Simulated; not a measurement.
# Sr2Pt4, r2SCAN: a self-consistent calculation at fixed positions

Program: an electronic-structure code (development build), plane waves with its own PAW datasets. The cell is a known structure type with other elements put in, then strained and with its atoms displaced. It was generated, and needn't be a real material.

## Input

Lengths are in Å, energies in eV and positions fractional. Keys for the starting density, mixing and convergence are left out.

```yaml
crystal:
  lattice:
    - [-2.248444, 3.786076, 3.856099]
    - [4.486904, -0.048981, 0.038851]
    - [2.170397, 3.880617, -3.986635]
  atoms:
    - { symbol: Sr, position: [0.802755, 0.567301, 0.696564] }
    - { symbol: Sr, position: [0.205598, 0.459836, 0.303703] }
    - { symbol: Pt, position: [0.229211, 0.154966, 0.891745] }
    - { symbol: Pt, position: [0.593378, 0.158832, 0.283441] }
    - { symbol: Pt, position: [0.786613, 0.833843, 0.100816] }
    - { symbol: Pt, position: [0.386297, 0.823164, 0.72819] }
kpoints:
  mp_grid: { grid: [4, 5, 3], shift: [0.5, 0.5, 0.5] }
magnetization:
  spin_polarized: false
scf:
  occupations: { method: fermi_dirac }
  lower_state_search: "off"
hamiltonian:
  pseudopotentials: { kind: paw }
  xc: r2scan
basis:
  ecutwfc: 500
```

## Result

- Free energy: -57261.3845 eV per cell, -9543.5641 eV per atom (its zero depends on the PAW datasets)
- Energy extrapolated to zero smearing: -57261.3478 eV per cell
- Valence electrons: 92
- k-points at the start of the run: 30
- Spin: not polarised

Electrons near each atom are the smooth valence density's integral over a sphere (radii in Å: Sr 1.40, Pt 1.40). The spheres may overlap, only waves up to 11 Å⁻¹ are summed, and the values aren't ionic charges.

| Atom | Electrons |
|---|---|
| Sr 1 | 8.07 |
| Sr 2 | 8.07 |
| Pt 3 | 17.03 |
| Pt 4 | 16.96 |
| Pt 5 | 16.96 |
| Pt 6 | 17.02 |

Long-wave Fourier components of the smooth valence density, as its integral over the cell times exp(-iG·r), in electrons:

| h k l | d, Å | Re | Im |
|---|---|---|---|
| 0 0 1 | 5.591 | 14.1 | 0.75 |
| 1 0 0 | 5.399 | -14.3 | -1.93 |
| 1 0 -1 | 3.939 | -14.6 | -0.58 |
| 0 1 0 | 3.926 | 16.0 | 2.24 |
| 1 -1 0 | 3.906 | 0.53 | -2.26 |
| 1 -1 -1 | 3.870 | 16.4 | -1.50 |
| 0 1 1 | 3.837 | -0.15 | 0.95 |
| 1 0 1 | 3.831 | 27.0 | 0.38 |
| 0 1 -1 | 2.820 | 19.1 | 1.03 |
| 0 0 2 | 2.795 | -20.6 | 1.66 |
| 1 -1 1 | 2.792 | 22.7 | -0.59 |
| 1 -1 -2 | 2.753 | 17.0 | 1.80 |
| 1 1 0 | 2.744 | -16.9 | 1.12 |
| 2 -1 -1 | 2.730 | -18.0 | 2.38 |

This state isn't known to be the ground state.
